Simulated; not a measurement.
# K2, PBE: a self-consistent calculation at fixed positions

Program: an electronic-structure code (development build), plane waves with its own PAW datasets. The system is an isolated atom, molecule or cluster in a periodic box.

## Input

Lengths are in Å, energies in eV and positions fractional. Keys for the starting density, mixing and convergence are left out.

```yaml
crystal:
  lattice:
    - [13.690787, 0.0, 0.0]
    - [0.0, 12.356257, 0.0]
    - [0.0, 0.0, 11.875326]
  atoms:
    - { symbol: K, position: [0.650383, 0.05364, 0.662743] }
    - { symbol: K, position: [0.826379, 0.237865, 0.761212] }
kpoints:
  mp_grid: { grid: [1, 1, 1], shift: [0.0, 0.0, 0.0] }
magnetization:
  spin_polarized: false
scf:
  occupations: { method: fermi_dirac, width: 0.0709 }
  lower_state_search: "off"
hamiltonian:
  pseudopotentials: { kind: paw }
  xc: pbe
basis:
  ecutwfc: 420
```

## Result

- Free energy: -3074.3610 eV per cell, -1537.1805 eV per atom (its zero depends on the PAW datasets)
- Energy extrapolated to zero smearing: -3074.3607 eV per cell
- Valence electrons: 18
- k-points at the start of the run: 1
- Spin: not polarised

Electrons near each atom are the smooth valence density's integral over a sphere (radii in Å: K 1.40). The spheres may overlap, only waves up to 11 Å⁻¹ are summed, and the values aren't ionic charges.

| Atom | Electrons |
|---|---|
| K 1 | 7.80 |
| K 2 | 7.80 |

Long-wave Fourier components of the smooth valence density, as its integral over the cell times exp(-iG·r), in electrons:

| h k l | d, Å | Re | Im |
|---|---|---|---|
| 1 0 0 | 13.691 | -1.07 | 14.7 |
| 0 1 0 | 12.356 | 8.74 | -11.4 |
| 0 0 1 | 11.875 | -3.82 | 15.7 |
| 1 1 0 | 9.173 | 5.42 | 4.83 |
| 1 -1 0 | 9.173 | -13.6 | 8.96 |
| 1 0 1 | 8.971 | -10.3 | -3.30 |
| 1 0 -1 | 8.971 | 15.6 | -2.61 |
| 0 1 1 | 8.562 | 6.48 | 8.07 |
| 0 1 -1 | 8.562 | -14.2 | -6.28 |
| 1 1 1 | 7.259 | -1.95 | 1.35 |
| 1 1 -1 | 7.259 | 5.02 | -9.44 |
| 1 -1 1 | 7.259 | -5.02 | -14.1 |
| 1 -1 -1 | 7.259 | 10.8 | 10.0 |
| 2 0 0 | 6.845 | -6.99 | -1.03 |

This state isn't known to be the ground state.
